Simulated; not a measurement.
# F6Cr2K2, PBE: a self-consistent calculation at fixed positions

Program: an electronic-structure code (development build), plane waves with its own PAW datasets. The cell is disordered. It was generated, and needn't be a real material.

## Input

Lengths are in Å, energies in eV and positions fractional. Keys for the starting density, mixing and convergence are left out.

```yaml
crystal:
  lattice:
    - [5.756441, 0.232563, -0.154055]
    - [-0.663973, 4.908178, -0.346529]
    - [0.341334, -0.059092, 5.818016]
  atoms:
    - { symbol: F, position: [0.493151, 0.21306, 0.22429] }
    - { symbol: F, position: [0.034164, 0.320333, 0.510965] }
    - { symbol: F, position: [0.241089, 0.363595, 0.298327] }
    - { symbol: F, position: [0.825646, 0.173205, 0.324045] }
    - { symbol: F, position: [0.127509, 0.064618, 0.135792] }
    - { symbol: F, position: [0.649302, 0.255007, 0.558532] }
    - { symbol: Cr, position: [0.281582, 0.486017, 0.935076] }
    - { symbol: K, position: [0.785888, 0.652613, 0.161677] }
    - { symbol: K, position: [0.292428, 0.866736, 0.514742] }
    - { symbol: Cr, position: [0.884955, 0.127925, 0.824689] }
kpoints:
  mp_grid: { grid: [3, 4, 3], shift: [0.5, 0.0, 0.5] }
magnetization:
  spin_polarized: false
scf:
  occupations: { method: fermi_dirac }
  lower_state_search: "off"
hamiltonian:
  pseudopotentials: { kind: paw }
  xc: pbe
basis:
  ecutwfc: 420
```

## Result

- Free energy: -14661.8631 eV per cell, -1466.1863 eV per atom (its zero depends on the PAW datasets)
- Energy extrapolated to zero smearing: -14661.5398 eV per cell
- Valence electrons: 88
- k-points at the start of the run: 19
- Spin: not polarised

Electrons near each atom are the smooth valence density's integral over a sphere (radii in Å: F 0.96, Cr 1.40, K 1.40). The spheres may overlap, only waves up to 11 Å⁻¹ are summed, and the values aren't ionic charges.

| Atom | Electrons |
|---|---|
| F 1 | 6.61 |
| F 2 | 6.65 |
| F 3 | 6.67 |
| F 4 | 6.64 |
| F 5 | 6.64 |
| F 6 | 6.62 |
| Cr 7 | 12.68 |
| K 8 | 7.89 |
| K 9 | 7.87 |
| Cr 10 | 12.73 |

Long-wave Fourier components of the smooth valence density, as its integral over the cell times exp(-iG·r), in electrons:

| h k l | d, Å | Re | Im |
|---|---|---|---|
| 0 0 1 | 5.804 | 1.14 | -10.6 |
| 1 0 0 | 5.737 | 10.4 | -5.65 |
| 0 1 0 | 4.926 | 0.35 | -30.3 |
| 1 0 1 | 4.129 | -0.38 | 0.16 |
| 1 0 -1 | 4.033 | 4.75 | -8.46 |
| 0 1 -1 | 3.924 | -2.77 | 4.99 |
| 1 -1 0 | 3.914 | 1.17 | 16.4 |
| 0 1 1 | 3.607 | -8.48 | 6.91 |
| 1 1 0 | 3.582 | 12.1 | 4.74 |
| 1 -1 1 | 3.379 | 4.41 | -1.98 |
| 1 -1 -1 | 3.127 | 31.5 | 12.8 |
| 1 1 -1 | 3.115 | -0.75 | -4.29 |
| 1 1 1 | 2.986 | -1.44 | 22.4 |
| 0 0 2 | 2.902 | -0.68 | 4.63 |

This state isn't known to be the ground state.
